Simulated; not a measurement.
# BaNiSi2O6, PBE +U: a self-consistent calculation at fixed positions

Program: an electronic-structure code (development build), plane waves with its own PAW datasets. The cell is a known structure type with other elements put in, at an estimated volume. It was generated, and needn't be a real material.

## Input

Lengths are in Å, energies in eV and positions fractional. Keys for the starting density, mixing and convergence are left out.

```yaml
crystal:
  lattice:
    - [2.637477, 4.568243, 0.0]
    - [-2.637477, 4.568243, 0.0]
    - [-2.637477, 1.522744, 5.738273]
  atoms:
    - { symbol: Ba, position: [0.0, 0.0, 0.0], spin: 0.0 }
    - { symbol: Ni, position: [0.5, 0.0, 0.5], spin: 2.0 }
    - { symbol: Si, position: [0.7658, 0.4684, 0.2974], spin: 0.0 }
    - { symbol: Si, position: [0.2342, 0.5316, 0.7026], spin: 0.0 }
    - { symbol: O, position: [0.0767, 0.2869, 0.2905], spin: 0.0 }
    - { symbol: O, position: [0.6364, 0.7862, 0.2905], spin: 0.0 }
    - { symbol: O, position: [0.5774, 0.3459, 0.2905], spin: 0.0 }
    - { symbol: O, position: [0.9233, 0.7131, 0.7095], spin: 0.0 }
    - { symbol: O, position: [0.3636, 0.2138, 0.7095], spin: 0.0 }
    - { symbol: O, position: [0.4226, 0.6541, 0.7095], spin: 0.0 }
kpoints:
  mp_grid: { grid: [4, 5, 3], shift: [0.0, 0.0, 0.0] }
magnetization:
  spin_polarized: true
scf:
  occupations: { method: fermi_dirac }
hamiltonian:
  pseudopotentials: { kind: paw }
  xc: pbe
  hubbard:
    projectors: all-electron-ortho-atomic
    sites:
      - { species: Ni, l: d, u_eff: 6.53 }
      - { species: O, l: p, u_eff: 2.71 }
    double_counting: amf
basis:
  ecutwfc: 420
```

## Result

- Free energy: -16470.7906 eV per cell, -1647.0791 eV per atom (its zero depends on the PAW datasets)
- Energy extrapolated to zero smearing: -16470.7906 eV per cell
- Valence electrons: 72
- k-points at the start of the run: 31
- Spin: collinear
- Total spin moment of the cell: about 0.0 μB

Electrons near each atom are the smooth valence density's integral over a sphere (radii in Å: Ba 1.40, Ni 1.38, Si 1.40, O 0.95). The spheres may overlap, only waves up to 11 Å⁻¹ are summed, and the values aren't ionic charges. The spin moments are the program's own, from other spheres that don't overlap.

| Atom | Electrons | Spin moment, μB |
|---|---|---|
| Ba 1 | 7.27 | 0.00 |
| Ni 2 | 17.72 | 0.00 |
| Si 3 | 9.19 | 0.00 |
| Si 4 | 9.19 | 0.00 |
| O 5 | 5.97 | -0.01 |
| O 6 | 5.97 | 0.01 |
| O 7 | 5.97 | 0.01 |
| O 8 | 5.97 | -0.01 |
| O 9 | 5.97 | 0.01 |
| O 10 | 5.97 | 0.01 |

Long-wave Fourier components of the smooth valence density, as its integral over the cell times exp(-iG·r), in electrons:

| h k l | d, Å | Re | Im |
|---|---|---|---|
| 0 0 1 | 5.738 | -19.4 | 0.00 |
| 0 1 1 | 4.415 | -16.4 | 0.00 |
| 1 0 0 | 4.415 | -16.4 | 0.00 |
| 1 1 0 | 4.415 | -16.4 | 0.00 |
| 0 1 0 | 4.035 | 10.7 | 0.00 |
| 1 0 -1 | 4.035 | 10.7 | 0.00 |
| 1 1 1 | 4.035 | 10.7 | 0.00 |
| 0 1 2 | 3.132 | 27.9 | 0.00 |
| 1 0 1 | 3.132 | 27.9 | 0.00 |
| 1 1 -1 | 3.132 | 27.9 | 0.00 |
| 0 0 2 | 2.869 | -8.82 | 0.00 |
| 0 1 -1 | 2.749 | -1.01 | 0.00 |
| 1 0 -2 | 2.749 | -1.01 | 0.00 |
| 1 1 2 | 2.749 | -1.01 | 0.00 |

This state isn't known to be the ground state.
